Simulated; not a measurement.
# Se2Sn2B4O12, PBE: a self-consistent calculation at fixed positions

Program: an electronic-structure code (development build), plane waves with its own PAW datasets. The cell is a slab in vacuum. It was generated, and needn't be a real material.

## Input

Lengths are in Å, energies in eV and positions fractional. Keys for the starting density, mixing and convergence are left out.

```yaml
crystal:
  lattice:
    - [5.019213, 0.0, 0.0]
    - [-0.011504, -6.254501, 0.0]
    - [0.0, 0.0, 19.878825]
  atoms:
    - { symbol: Se, position: [0.43969, 0.288994, 0.17375] }
    - { symbol: Se, position: [0.937065, 0.612011, 0.366703] }
    - { symbol: Sn, position: [0.936884, 0.785203, 0.173625] }
    - { symbol: Sn, position: [0.436542, 0.111839, 0.366846] }
    - { symbol: B, position: [0.441411, 0.848417, 0.080617] }
    - { symbol: B, position: [0.933858, 0.174661, 0.275466] }
    - { symbol: B, position: [0.944496, 0.399335, 0.071226] }
    - { symbol: B, position: [0.44184, 0.723768, 0.266014] }
    - { symbol: O, position: [0.564212, 0.763731, 0.021268] }
    - { symbol: O, position: [0.058497, 0.085178, 0.215639] }
    - { symbol: O, position: [0.610851, 0.941746, 0.131284] }
    - { symbol: O, position: [0.104781, 0.264578, 0.325414] }
    - { symbol: O, position: [0.164655, 0.867286, 0.085003] }
    - { symbol: O, position: [0.660188, 0.188837, 0.279515] }
    - { symbol: O, position: [0.823483, 0.491793, 0.131695] }
    - { symbol: O, position: [0.323422, 0.817078, 0.325324] }
    - { symbol: O, position: [0.783724, 0.310009, 0.021025] }
    - { symbol: O, position: [0.272469, 0.630904, 0.213811] }
    - { symbol: O, position: [0.228236, 0.386872, 0.067722] }
    - { symbol: O, position: [0.723316, 0.708765, 0.26059] }
kpoints:
  mp_grid: { grid: [4, 3, 1], shift: [0.0, 0.5, 0.0] }
magnetization:
  spin_polarized: false
scf:
  occupations: { method: fermi_dirac }
  lower_state_search: "off"
hamiltonian:
  pseudopotentials: { kind: paw }
  xc: pbe
basis:
  ecutwfc: 420
```

## Result

- Free energy: -30410.8484 eV per cell, -1520.5424 eV per atom (its zero depends on the PAW datasets)
- Energy extrapolated to zero smearing: -30410.5494 eV per cell
- Valence electrons: 144
- k-points at the start of the run: 7
- Spin: not polarised

Electrons near each atom are the smooth valence density's integral over a sphere (radii in Å: Se 1.40, Sn 1.40, B 1.15, O 0.95). The spheres may overlap, only waves up to 11 Å⁻¹ are summed, and the values aren't ionic charges.

| Atom | Electrons |
|---|---|
| Se 1 | 14.22 |
| Se 2 | 14.47 |
| Sn 3 | 12.42 |
| Sn 4 | 12.25 |
| B 5 | 4.73 |
| B 6 | 4.77 |
| B 7 | 4.64 |
| B 8 | 4.52 |
| O 9 | 5.49 |
| O 10 | 5.73 |
| O 11 | 5.73 |
| O 12 | 5.77 |
| O 13 | 5.73 |
| O 14 | 5.82 |
| O 15 | 5.71 |
| O 16 | 5.75 |
| O 17 | 5.53 |
| O 18 | 5.74 |
| O 19 | 5.53 |
| O 20 | 5.78 |

Long-wave Fourier components of the smooth valence density, as its integral over the cell times exp(-iG·r), in electrons:

| h k l | d, Å | Re | Im |
|---|---|---|---|
| 0 0 1 | 19.879 | 24.6 | -106 |
| 0 0 2 | 9.939 | -32.7 | -14.7 |
| 0 0 3 | 6.626 | 9.35 | -13.8 |
| 0 1 0 | 6.255 | -1.49 | 3.73 |
| 0 1 1 | 5.966 | -0.27 | 0.07 |
| 0 1 -1 | 5.966 | -5.81 | 2.54 |
| 0 1 2 | 5.294 | -3.16 | 1.05 |
| 0 1 -2 | 5.294 | -7.04 | -1.98 |
| 1 0 0 | 5.019 | 0.27 | 0.49 |
| 0 0 4 | 4.970 | -22.3 | -8.58 |
| 1 0 1 | 4.867 | -5.90 | 2.32 |
| 1 0 -1 | 4.867 | -2.00 | 5.48 |
| 0 1 3 | 4.548 | 0.51 | 2.67 |
| 0 1 -3 | 4.548 | -2.81 | -5.92 |

This state isn't known to be the ground state.
